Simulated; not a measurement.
# Au6Cd10, a composed functional: a self-consistent calculation at fixed positions

Program: an electronic-structure code (development build), plane waves with its own PAW datasets. The cell is strained, with displaced atoms. It was generated, and needn't be a real material.

## Input

Lengths are in Å, energies in eV and positions fractional. Keys for the starting density, mixing and convergence are left out.

```yaml
crystal:
  lattice:
    - [-0.098154, -0.042893, 5.315678]
    - [5.308457, -5.489722, 2.602454]
    - [5.386092, 5.469203, -2.799203]
  atoms:
    - { symbol: Au, position: [0.632818, 0.523962, 0.807491] }
    - { symbol: Au, position: [0.171445, 0.144121, 0.521677] }
    - { symbol: Au, position: [0.321291, 0.489726, 0.170699] }
    - { symbol: Au, position: [0.863725, 0.835342, 0.500571] }
    - { symbol: Au, position: [0.252881, 0.017745, 0.975141] }
    - { symbol: Au, position: [0.748219, 0.966379, 0.002793] }
    - { symbol: Cd, position: [0.228086, 0.839113, 0.301678] }
    - { symbol: Cd, position: [0.057855, 0.676172, 0.84286] }
    - { symbol: Cd, position: [0.823898, 0.151274, 0.683342] }
    - { symbol: Cd, position: [0.887166, 0.299986, 0.146855] }
    - { symbol: Cd, position: [0.348834, 0.312594, 0.84346] }
    - { symbol: Cd, position: [0.391619, 0.865204, 0.689737] }
    - { symbol: Cd, position: [0.737789, 0.670437, 0.123968] }
    - { symbol: Cd, position: [0.54461, 0.148703, 0.319623] }
    - { symbol: Cd, position: [0.769571, 0.473229, 0.493251] }
    - { symbol: Cd, position: [0.25116, 0.497177, 0.514576] }
kpoints:
  mp_grid: { grid: [4, 3, 3], shift: [0.0, 0.5, 0.0] }
magnetization:
  spin_polarized: false
scf:
  occupations: { method: gaussian, width: 0.0404 }
  lower_state_search: "off"
hamiltonian:
  pseudopotentials: { kind: paw }
  xc: { exchange: { rpbe: 0.34, b88: 0.66 }, correlation: vwn5 }
basis:
  ecutwfc: 420
```

## Result

- Free energy: -162896.6931 eV per cell, -10181.0433 eV per atom (its zero depends on the PAW datasets)
- Energy extrapolated to zero smearing: -162896.6915 eV per cell
- Valence electrons: 314
- k-points at the start of the run: 19
- Spin: not polarised

Electrons near each atom are the smooth valence density's integral over a sphere (radii in Å: Au 1.40, Cd 1.40). The spheres may overlap, only waves up to 11 Å⁻¹ are summed, and the values aren't ionic charges.

| Atom | Electrons |
|---|---|
| Au 1 | 18.06 |
| Au 2 | 18.04 |
| Au 3 | 17.92 |
| Au 4 | 17.92 |
| Au 5 | 18.04 |
| Au 6 | 18.05 |
| Cd 7 | 18.77 |
| Cd 8 | 18.80 |
| Cd 9 | 18.91 |
| Cd 10 | 18.74 |
| Cd 11 | 18.85 |
| Cd 12 | 18.98 |
| Cd 13 | 18.83 |
| Cd 14 | 18.79 |
| Cd 15 | 18.92 |
| Cd 16 | 18.99 |

Long-wave Fourier components of the smooth valence density, as its integral over the cell times exp(-iG·r), in electrons:

| h k l | d, Å | Re | Im |
|---|---|---|---|
| 0 1 0 | 7.653 | -3.48 | -1.25 |
| 0 0 1 | 7.621 | -5.82 | 9.67 |
| 0 1 -1 | 5.457 | 3.00 | 4.71 |
| 0 1 1 | 5.345 | 0.56 | 8.46 |
| 1 0 -1 | 4.829 | -14.0 | 8.34 |
| 1 1 -1 | 4.807 | -13.4 | 0.55 |
| 1 0 0 | 4.747 | -0.09 | -4.07 |
| 1 1 0 | 4.689 | 5.57 | 2.73 |
| 0 2 0 | 3.827 | 14.6 | -0.84 |
| 0 0 2 | 3.810 | 7.51 | -6.81 |
| 1 1 -2 | 3.639 | 2.23 | 7.03 |
| 1 0 -2 | 3.631 | 2.32 | 24.6 |
| 1 -1 -1 | 3.612 | 8.95 | -11.1 |
| 1 -1 0 | 3.594 | 2.95 | -15.9 |

This state isn't known to be the ground state.
